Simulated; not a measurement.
# Nd2Si2Ru2, PBE: a self-consistent calculation at fixed positions

Program: an electronic-structure code (development build), plane waves with its own PAW datasets. The cell matches entry 1536462 of the Crystallography Open Database, at 0.962 times its volume per atom.

## Input

Lengths are in Å, energies in eV and positions fractional. Keys for the starting density, mixing and convergence are left out.

```yaml
crystal:
  lattice:
    - [4.14257966, 0.0, 0.0]
    - [0.0, 4.14257966, 0.0]
    - [0.0, 0.0, 6.71873714]
  atoms:
    - { symbol: Nd, position: [0.25, 0.25, 0.679], spin: 3.0 }
    - { symbol: Nd, position: [0.75, 0.75, 0.321], spin: 3.0 }
    - { symbol: Si, position: [0.25, 0.25, 0.175] }
    - { symbol: Si, position: [0.75, 0.75, 0.825] }
    - { symbol: Ru, position: [0.75, 0.25, 0.0], spin: 2.0 }
    - { symbol: Ru, position: [0.25, 0.75, 0.0], spin: 2.0 }
kpoints:
  mp_grid: { grid: [4, 4, 3], shift: [0.0, 0.0, 0.5] }
magnetization:
  spin_polarized: true
scf:
  occupations: { method: methfessel_paxton, width: 0.1106 }
hamiltonian:
  pseudopotentials: { kind: paw }
  xc: pbe
basis:
  ecutwfc: 420
```

## Result

- Free energy: -27695.1250 eV per cell, -4615.8542 eV per atom (its zero depends on the PAW datasets)
- Energy extrapolated to zero smearing: -27695.1242 eV per cell
- Valence electrons: 68
- k-points at the start of the run: 26 (the crystal's symmetry wasn't imposed)
- Spin: collinear
- Total spin moment of the cell: about 7.0 μB

Electrons near each atom are the smooth valence density's integral over a sphere (radii in Å: Nd 1.40, Si 1.40, Ru 1.40). The spheres may overlap, only waves up to 11 Å⁻¹ are summed, and the values aren't ionic charges. The spin moments are the program's own, from other spheres that don't overlap.

| Atom | Electrons | Spin moment, μB |
|---|---|---|
| Nd 1 | 11.66 | 3.26 |
| Nd 2 | 11.66 | 3.26 |
| Si 3 | 3.96 | -0.01 |
| Si 4 | 3.96 | -0.01 |
| Ru 5 | 15.60 | -0.07 |
| Ru 6 | 15.60 | -0.07 |

Long-wave Fourier components of the smooth valence density, as its integral over the cell times exp(-iG·r), in electrons:

| h k l | d, Å | Re | Im |
|---|---|---|---|
| 0 0 1 | 6.719 | 21.6 | 0.00 |
| 0 1 1 | 3.526 | 11.3 | 0.01 |
| 0 1 -1 | 3.526 | -11.3 | -0.01 |
| 1 0 1 | 3.526 | 11.3 | 0.00 |
| 1 0 -1 | 3.526 | -11.3 | 0.00 |
| 0 0 2 | 3.359 | 9.93 | 0.00 |
| 1 1 0 | 2.929 | 4.11 | 0.00 |
| 1 -1 0 | 2.929 | -4.10 | -0.01 |
| 1 1 1 | 2.685 | 21.6 | 0.00 |
| 1 1 -1 | 2.685 | 21.6 | 0.00 |
| 1 -1 1 | 2.685 | -21.6 | 0.00 |
| 1 -1 -1 | 2.685 | -21.6 | 0.00 |
| 0 1 2 | 2.609 | -9.44 | 0.00 |
| 0 1 -2 | 2.609 | 9.44 | 0.00 |

This state isn't known to be the ground state. An open f shell has many self-consistent states, and a run often ends in a higher one.
